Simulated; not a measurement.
# Hg2Nd, r2SCAN: a self-consistent calculation at fixed positions

Program: an electronic-structure code (development build), plane waves with its own PAW datasets. The cell is strained, with displaced atoms. It was generated, and needn't be a real material.

## Input

Lengths are in Å, energies in eV and positions fractional. Keys for the starting density, mixing and convergence are left out.

```yaml
crystal:
  lattice:
    - [4.661699, -0.173811, -0.066054]
    - [-2.481374, 4.406531, 0.005963]
    - [-0.047412, -0.022431, 3.614892]
  atoms:
    - { symbol: Hg, position: [0.362882, 0.700954, 0.451343] }
    - { symbol: Hg, position: [0.610355, 0.282562, 0.550007] }
    - { symbol: Nd, position: [0.97578, 0.941752, 0.024309] }
kpoints:
  mp_grid: { grid: [5, 4, 5], shift: [0.0, 0.0, 0.5] }
magnetization:
  spin_polarized: false
scf:
  occupations: { method: fermi_dirac, width: 0.1285 }
  lower_state_search: standard
hamiltonian:
  pseudopotentials: { kind: paw }
  xc: r2scan
basis:
  ecutwfc: 500
```

## Result

- Free energy: -34999.0440 eV per cell, -11666.3480 eV per atom (its zero depends on the PAW datasets)
- Energy extrapolated to zero smearing: -34998.7841 eV per cell
- Valence electrons: 54
- k-points at the start of the run: 51
- Spin: not polarised

Electrons near each atom are the smooth valence density's integral over a sphere (radii in Å: Hg 1.40, Nd 1.40). The spheres may overlap, only waves up to 11 Å⁻¹ are summed, and the values aren't ionic charges.

| Atom | Electrons |
|---|---|
| Hg 1 | 18.83 |
| Hg 2 | 18.79 |
| Nd 3 | 11.56 |

Long-wave Fourier components of the smooth valence density, as its integral over the cell times exp(-iG·r), in electrons:

| h k l | d, Å | Re | Im |
|---|---|---|---|
| 0 1 0 | 4.311 | 0.67 | 2.94 |
| 1 -1 0 | 4.223 | -6.58 | -2.46 |
| 1 0 0 | 3.975 | -12.9 | -0.48 |
| 0 0 1 | 3.614 | -19.4 | -1.12 |
| 0 1 -1 | 2.789 | 3.84 | 2.87 |
| 1 -1 -1 | 2.771 | 10.7 | -0.17 |
| 0 1 1 | 2.750 | 18.1 | 1.81 |
| 1 -1 1 | 2.721 | 22.2 | -1.55 |
| 1 0 -1 | 2.715 | 25.7 | 3.50 |
| 1 0 1 | 2.635 | 15.7 | 0.81 |
| 1 -2 0 | 2.528 | 24.7 | -3.22 |
| 1 1 0 | 2.369 | 20.6 | 4.54 |
| 2 -1 0 | 2.326 | 22.6 | 1.87 |
| 0 2 0 | 2.155 | -12.1 | 1.03 |

This state isn't known to be the ground state.
